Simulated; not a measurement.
# Ni4W, a composed functional: a self-consistent calculation at fixed positions

Program: an electronic-structure code (development build), plane waves with its own PAW datasets. The cell matches entry 1523560 of the Crystallography Open Database, at 1.048 times its volume per atom.

## Input

Lengths are in Å, energies in eV and positions fractional. Keys for the starting density, mixing and convergence are left out.

```yaml
crystal:
  lattice:
    - [0.0, 0.0, 3.608923]
    - [2.910094, -2.910094, 1.804462]
    - [2.910094, 2.910094, -1.804462]
  atoms:
    - { symbol: Ni, position: [0.4, 0.8, 0.6] }
    - { symbol: Ni, position: [0.2, 0.4, 0.8] }
    - { symbol: Ni, position: [0.6, 0.2, 0.4] }
    - { symbol: Ni, position: [0.8, 0.6, 0.2] }
    - { symbol: W, position: [0.0, 0.0, 0.0] }
kpoints:
  mp_grid: { grid: [6, 5, 5], shift: [0.5, 0.5, 0.5] }
magnetization:
  spin_polarized: false
scf:
  occupations: { method: cold, width: 0.049 }
  lower_state_search: "off"
hamiltonian:
  pseudopotentials: { kind: paw }
  xc: { exchange: r2scan, correlation: pbe }
basis:
  ecutwfc: 500
```

## Result

- Free energy: -33773.8063 eV per cell, -6754.7613 eV per atom (its zero depends on the PAW datasets)
- Energy extrapolated to zero smearing: -33773.8062 eV per cell
- Valence electrons: 86
- k-points at the start of the run: 75
- Spin: not polarised

Electrons near each atom are the smooth valence density's integral over a sphere (radii in Å: Ni 1.38, W 1.40). The spheres may overlap, only waves up to 11 Å⁻¹ are summed, and the values aren't ionic charges.

| Atom | Electrons |
|---|---|
| Ni 1 | 17.97 |
| Ni 2 | 17.97 |
| Ni 3 | 17.97 |
| Ni 4 | 17.97 |
| W 5 | 12.52 |

Long-wave Fourier components of the smooth valence density, as its integral over the cell times exp(-iG·r), in electrons:

| h k l | d, Å | Re | Im |
|---|---|---|---|
| 0 1 0 | 4.115 | -5.67 | 0.00 |
| 0 0 1 | 4.115 | -5.67 | 0.00 |
| 1 0 0 | 3.067 | -6.34 | 0.00 |
| 1 0 -1 | 3.067 | -6.34 | 0.00 |
| 1 1 0 | 3.067 | -6.34 | 0.00 |
| 1 1 -1 | 3.067 | -6.34 | 0.00 |
| 0 1 1 | 2.910 | -6.47 | 0.00 |
| 0 1 -1 | 2.910 | -6.47 | 0.00 |
| 1 1 1 | 2.111 | -6.64 | 0.00 |
| 1 -1 -1 | 2.111 | 48.0 | 0.00 |
| 1 2 0 | 2.111 | 48.0 | 0.00 |
| 1 0 1 | 2.111 | 48.0 | 0.00 |
| 1 0 -2 | 2.111 | -6.63 | 0.00 |
| 1 1 -2 | 2.111 | 48.0 | 0.00 |

This state isn't known to be the ground state.
